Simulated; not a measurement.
# O4PrClBi2, a composed functional: a self-consistent calculation at fixed positions

Program: an electronic-structure code (development build), plane waves with its own PAW datasets. The cell matches entry 1526486 of the Crystallography Open Database, at 1.036 times its volume per atom.

## Input

Lengths are in Å, energies in eV and positions fractional. Keys for the starting density, mixing and convergence are left out.

```yaml
crystal:
  lattice:
    - [3.96492571, 0.0, 0.0]
    - [0.0, 3.96492571, 0.0]
    - [0.0, 0.0, 9.1088866]
  atoms:
    - { symbol: O, position: [0.5, 0.0, 0.839] }
    - { symbol: O, position: [0.0, 0.5, 0.839] }
    - { symbol: O, position: [0.5, 0.0, 0.161] }
    - { symbol: O, position: [0.0, 0.5, 0.161] }
    - { symbol: Pr, position: [0.0, 0.0, 0.0] }
    - { symbol: Cl, position: [0.0, 0.0, 0.5] }
    - { symbol: Bi, position: [0.5, 0.5, 0.7151] }
    - { symbol: Bi, position: [0.5, 0.5, 0.2849] }
kpoints:
  mp_grid: { grid: [5, 5, 2], shift: [0.0, 0.0, 0.5] }
magnetization:
  spin_polarized: false
scf:
  occupations: { method: fermi_dirac }
  lower_state_search: "off"
hamiltonian:
  pseudopotentials: { kind: paw }
  xc: { exchange: { pbe: 0.83, slater: 0.17 }, correlation: vwn5 }
basis:
  ecutwfc: 420
```

## Result

- Free energy: -35194.6346 eV per cell, -4399.3293 eV per atom (its zero depends on the PAW datasets)
- Energy extrapolated to zero smearing: -35194.3899 eV per cell
- Valence electrons: 74
- k-points at the start of the run: 6
- Spin: not polarised

Electrons near each atom are the smooth valence density's integral over a sphere (radii in Å: O 0.95, Pr 1.40, Cl 1.28, Bi 1.40). The spheres may overlap, only waves up to 11 Å⁻¹ are summed, and the values aren't ionic charges.

| Atom | Electrons |
|---|---|
| O 1 | 5.69 |
| O 2 | 5.69 |
| O 3 | 5.69 |
| O 4 | 5.69 |
| Pr 5 | 10.40 |
| Cl 6 | 6.21 |
| Bi 7 | 12.66 |
| Bi 8 | 12.66 |

Long-wave Fourier components of the smooth valence density, as its integral over the cell times exp(-iG·r), in electrons:

| h k l | d, Å | Re | Im |
|---|---|---|---|
| 0 0 1 | 9.109 | 11.5 | 0.00 |
| 0 0 2 | 4.554 | -15.1 | 0.00 |
| 0 1 0 | 3.965 | -7.21 | 0.00 |
| 1 0 0 | 3.965 | -7.21 | 0.00 |
| 0 1 1 | 3.635 | 6.82 | 0.00 |
| 0 1 -1 | 3.635 | 6.82 | 0.00 |
| 1 0 1 | 3.635 | 6.82 | 0.00 |
| 1 0 -1 | 3.635 | 6.82 | 0.00 |
| 0 0 3 | 3.036 | -6.43 | 0.00 |
| 0 1 2 | 2.990 | 23.3 | 0.00 |
| 0 1 -2 | 2.990 | 23.3 | 0.00 |
| 1 0 2 | 2.990 | 23.3 | 0.00 |
| 1 0 -2 | 2.990 | 23.3 | 0.00 |
| 1 1 0 | 2.804 | 5.51 | 0.00 |

This state isn't known to be the ground state.
